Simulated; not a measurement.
# CoNiTa4, a composed functional: a self-consistent calculation at fixed positions

Program: an electronic-structure code (development build), plane waves with its own PAW datasets. The cell is a crystal's, with a point defect. It was generated, and needn't be a real material.

## Input

Lengths are in Å, energies in eV and positions fractional. Keys for the starting density, mixing and convergence are left out.

```yaml
crystal:
  lattice:
    - [0.158257, -0.080608, 4.957905]
    - [3.267824, -3.06636, 2.625954]
    - [3.134729, 3.091521, -2.431166]
  atoms:
    - { symbol: Co, position: [0.251153, 0.99094, 0.031343] }
    - { symbol: Ni, position: [0.778616, 0.993538, 0.014047] }
    - { symbol: Ta, position: [0.639025, 0.50135, 0.810009] }
    - { symbol: Ta, position: [0.151372, 0.171924, 0.491112] }
    - { symbol: Ta, position: [0.359668, 0.506919, 0.184379] }
    - { symbol: Ta, position: [0.815881, 0.808774, 0.497775] }
kpoints:
  mp_grid: { grid: [5, 4, 4], shift: [0.5, 0.0, 0.0] }
magnetization:
  spin_polarized: false
scf:
  occupations: { method: fermi_dirac, width: 0.0994 }
  lower_state_search: "off"
hamiltonian:
  pseudopotentials: { kind: paw }
  xc: { exchange: rpbe, correlation: pbe }
basis:
  ecutwfc: 420
```

## Result

- Free energy: -50755.7469 eV per cell, -8459.2912 eV per atom (its zero depends on the PAW datasets)
- Energy extrapolated to zero smearing: -50755.6509 eV per cell
- Valence electrons: 87
- k-points at the start of the run: 42
- Spin: not polarised

Electrons near each atom are the smooth valence density's integral over a sphere (radii in Å: Co 1.39, Ni 1.38, Ta 1.40). The spheres may overlap, only waves up to 11 Å⁻¹ are summed, and the values aren't ionic charges.

| Atom | Electrons |
|---|---|
| Co 1 | 17.32 |
| Ni 2 | 18.22 |
| Ta 3 | 11.20 |
| Ta 4 | 11.25 |
| Ta 5 | 11.29 |
| Ta 6 | 11.25 |

Long-wave Fourier components of the smooth valence density, as its integral over the cell times exp(-iG·r), in electrons:

| h k l | d, Å | Re | Im |
|---|---|---|---|
| 0 0 1 | 4.425 | 18.6 | -4.80 |
| 0 1 0 | 4.383 | 19.5 | 2.42 |
| 1 1 0 | 4.037 | 4.17 | -1.06 |
| 1 1 -1 | 3.900 | 6.77 | 3.05 |
| 1 0 -1 | 3.800 | 3.85 | 0.53 |
| 1 0 0 | 3.776 | 0.12 | 1.56 |
| 0 1 1 | 3.196 | 15.6 | -3.04 |
| 0 1 -1 | 3.037 | 15.3 | 5.08 |
| 1 2 0 | 2.526 | -14.4 | -0.96 |
| 1 1 1 | 2.507 | 16.5 | 1.87 |
| 2 1 -1 | 2.474 | -3.49 | 2.05 |
| 1 2 -1 | 2.452 | 17.2 | 2.99 |
| 1 0 -2 | 2.422 | 18.2 | 1.63 |
| 1 1 -2 | 2.409 | -11.1 | 2.02 |

This state isn't known to be the ground state.
